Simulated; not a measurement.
# Ti2V2Te2, r2SCAN: a self-consistent calculation at fixed positions

Program: an electronic-structure code (development build), plane waves with its own PAW datasets. The cell is a known structure type with other elements put in, at an estimated volume. It was generated, and needn't be a real material.

## Input

Lengths are in Å, energies in eV and positions fractional. Keys for the starting density, mixing and convergence are left out.

```yaml
crystal:
  lattice:
    - [0.0, 4.99424, 0.0]
    - [3.39952, 0.0, 0.0]
    - [1.69976, 2.49712, -6.086406]
  atoms:
    - { symbol: Ti, position: [0.11847, 0.61847, 0.76306] }
    - { symbol: Ti, position: [0.88153, 0.38153, 0.23694] }
    - { symbol: V, position: [0.25672, 0.0, 0.0] }
    - { symbol: V, position: [0.74328, 0.0, 0.0] }
    - { symbol: Te, position: [0.29073, 0.29073, 0.41854] }
    - { symbol: Te, position: [0.70927, 0.70927, 0.58146] }
kpoints:
  mp_grid: { grid: [4, 6, 3], shift: [0.5, 0.5, 0.5] }
magnetization:
  spin_polarized: false
scf:
  occupations: { method: fermi_dirac }
  lower_state_search: "off"
hamiltonian:
  pseudopotentials: { kind: paw }
  xc: r2scan
basis:
  ecutwfc: 500
```

## Result

- Free energy: -24829.9971 eV per cell, -4138.3329 eV per atom (its zero depends on the PAW datasets)
- Energy extrapolated to zero smearing: -24829.8642 eV per cell
- Valence electrons: 82
- k-points at the start of the run: 36
- Spin: not polarised

Electrons near each atom are the smooth valence density's integral over a sphere (radii in Å: Ti 1.40, V 1.40, Te 1.40). The spheres may overlap, only waves up to 11 Å⁻¹ are summed, and the values aren't ionic charges.

| Atom | Electrons |
|---|---|
| Ti 1 | 11.37 |
| Ti 2 | 11.37 |
| V 3 | 12.37 |
| V 4 | 12.37 |
| Te 5 | 14.36 |
| Te 6 | 14.36 |

Long-wave Fourier components of the smooth valence density, as its integral over the cell times exp(-iG·r), in electrons:

| h k l | d, Å | Re | Im |
|---|---|---|---|
| 0 0 1 | 6.086 | 0.75 | 0.00 |
| 1 0 0 | 4.620 | 7.01 | 0.00 |
| 1 0 1 | 4.620 | 7.01 | 0.00 |
| 0 1 0 | 3.274 | 1.05 | 0.00 |
| 0 1 1 | 3.274 | 1.05 | 0.00 |
| 1 0 2 | 3.149 | 3.68 | 0.00 |
| 1 0 -1 | 3.149 | 3.68 | 0.00 |
| 0 0 2 | 3.043 | 12.2 | 0.00 |
| 1 1 1 | 2.810 | 3.27 | 0.00 |
| 1 -1 0 | 2.810 | 3.27 | 0.00 |
| 0 1 2 | 2.606 | 34.3 | 0.00 |
| 0 1 -1 | 2.606 | 34.3 | 0.00 |
| 1 1 0 | 2.551 | -15.6 | 0.00 |
| 1 1 2 | 2.551 | -15.6 | 0.00 |

This state isn't known to be the ground state.
